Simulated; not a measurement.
# Mg3NF3, PBE: a self-consistent calculation at fixed positions

Program: an electronic-structure code (development build), plane waves with its own PAW datasets. The cell matches entry 1528307 of the Crystallography Open Database, at 0.994 times its volume per atom.

## Input

Lengths are in Å, energies in eV and positions fractional. Keys for the starting density, mixing and convergence are left out.

```yaml
crystal:
  lattice:
    - [4.208064, 0.0, 0.0]
    - [0.0, 4.208064, 0.0]
    - [0.0, 0.0, 4.208064]
  atoms:
    - { symbol: Mg, position: [0.0, 0.5, 0.5] }
    - { symbol: Mg, position: [0.5, 0.0, 0.5] }
    - { symbol: Mg, position: [0.5, 0.5, 0.0] }
    - { symbol: "N", position: [0.5, 0.5, 0.5] }
    - { symbol: F, position: [0.5, 0.0, 0.0] }
    - { symbol: F, position: [0.0, 0.5, 0.0] }
    - { symbol: F, position: [0.0, 0.0, 0.5] }
kpoints:
  mp_grid: { grid: [4, 4, 4], shift: [0.0, 0.0, 0.0] }
magnetization:
  spin_polarized: false
scf:
  occupations: { method: fermi_dirac, width: 0.1144 }
  lower_state_search: "off"
hamiltonian:
  pseudopotentials: { kind: paw }
  xc: pbe
basis:
  ecutwfc: 420
```

## Result

- Free energy: -8589.8999 eV per cell, -1227.1286 eV per atom (its zero depends on the PAW datasets)
- Energy extrapolated to zero smearing: -8589.8999 eV per cell
- Valence electrons: 56
- k-points at the start of the run: 10
- Spin: not polarised

Electrons near each atom are the smooth valence density's integral over a sphere (radii in Å: Mg 1.40, N 1.02, F 0.96). The spheres may overlap, only waves up to 11 Å⁻¹ are summed, and the values aren't ionic charges.

| Atom | Electrons |
|---|---|
| Mg 1 | 9.61 |
| Mg 2 | 9.61 |
| Mg 3 | 9.61 |
| N 4 | 5.01 |
| F 5 | 6.76 |
| F 6 | 6.76 |
| F 7 | 6.76 |

Long-wave Fourier components of the smooth valence density, as its integral over the cell times exp(-iG·r), in electrons:

| h k l | d, Å | Re | Im |
|---|---|---|---|
| 0 0 1 | 4.208 | -6.29 | 0.00 |
| 0 1 0 | 4.208 | -6.29 | 0.00 |
| 1 0 0 | 4.208 | -6.29 | 0.00 |
| 0 1 1 | 2.976 | -8.87 | 0.00 |
| 0 1 -1 | 2.976 | -8.87 | 0.00 |
| 1 0 1 | 2.976 | -8.87 | 0.00 |
| 1 0 -1 | 2.976 | -8.87 | 0.00 |
| 1 1 0 | 2.976 | -8.87 | 0.00 |
| 1 -1 0 | 2.976 | -8.87 | 0.00 |
| 1 1 1 | 2.429 | 2.05 | 0.00 |
| 1 1 -1 | 2.429 | 2.05 | 0.00 |
| 1 -1 1 | 2.429 | 2.05 | 0.00 |
| 1 -1 -1 | 2.429 | 2.05 | 0.00 |
| 0 0 2 | 2.104 | 32.9 | 0.00 |

This state isn't known to be the ground state.
